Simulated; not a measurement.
# Sb2I6Br, PBE: a self-consistent calculation at fixed positions

Program: an electronic-structure code (development build), plane waves with its own PAW datasets. The cell is a crystal's, with a point defect. It was generated, and needn't be a real material.

## Input

Lengths are in Å, energies in eV and positions fractional. Keys for the starting density, mixing and convergence are left out.

```yaml
crystal:
  lattice:
    - [3.846842, 6.752091, 0.055286]
    - [-3.703752, 6.669477, -0.037271]
    - [0.038508, -4.464169, 6.768162]
  atoms:
    - { symbol: Sb, position: [0.1961, 0.174533, 0.545725] }
    - { symbol: Sb, position: [0.845447, 0.804868, 0.460902] }
    - { symbol: I, position: [0.413744, 0.066512, 0.247998] }
    - { symbol: I, position: [0.761417, 0.424473, 0.269427] }
    - { symbol: I, position: [0.079286, 0.72445, 0.231156] }
    - { symbol: I, position: [0.557548, 0.899775, 0.739088] }
    - { symbol: I, position: [0.272, 0.562061, 0.765134] }
    - { symbol: I, position: [0.893046, 0.262965, 0.747783] }
    - { symbol: Br, position: [0.108714, 0.932852, 0.032787] }
kpoints:
  mp_grid: { grid: [3, 3, 3], shift: [0.5, 0.5, 0.5] }
magnetization:
  spin_polarized: false
scf:
  occupations: { method: fermi_dirac }
hamiltonian:
  pseudopotentials: { kind: paw }
  xc: pbe
total_charge: 2
basis:
  ecutwfc: 420
```

## Result

- Free energy: -60841.1420 eV per cell, -6760.1269 eV per atom (its zero depends on the PAW datasets)
- Energy extrapolated to zero smearing: -60841.0394 eV per cell
- Valence electrons: 137
- k-points at the start of the run: 14
- Spin: not polarised

Electrons near each atom are the smooth valence density's integral over a sphere (radii in Å: Sb 1.40, I 1.40, Br 1.40). The spheres may overlap, only waves up to 11 Å⁻¹ are summed, and the values aren't ionic charges.

| Atom | Electrons |
|---|---|
| Sb 1 | 12.80 |
| Sb 2 | 12.78 |
| I 3 | 14.94 |
| I 4 | 14.97 |
| I 5 | 14.96 |
| I 6 | 14.97 |
| I 7 | 14.97 |
| I 8 | 14.93 |
| Br 9 | 6.00 |

Long-wave Fourier components of the smooth valence density, as its integral over the cell times exp(-iG·r), in electrons:

| h k l | d, Å | Re | Im |
|---|---|---|---|
| 0 0 1 | 6.773 | -19.2 | -0.46 |
| 1 1 -1 | 6.367 | 15.3 | -1.18 |
| 1 0 0 | 6.355 | 13.0 | -5.05 |
| 0 1 0 | 6.170 | 10.2 | 4.30 |
| 1 1 0 | 5.605 | -13.0 | -5.22 |
| 0 1 -1 | 5.538 | -13.8 | 4.98 |
| 1 0 -1 | 5.500 | -10.0 | 0.42 |
| 1 0 1 | 4.080 | 0.04 | -11.2 |
| 1 1 -2 | 4.045 | 0.32 | 1.84 |
| 0 1 1 | 3.968 | 2.45 | 2.17 |
| 2 1 -1 | 3.885 | -8.50 | -9.67 |
| 1 2 -1 | 3.812 | -11.9 | -3.71 |
| 1 -1 0 | 3.774 | -16.1 | -6.45 |
| 0 1 -2 | 3.480 | 17.7 | 8.83 |

This state isn't known to be the ground state.
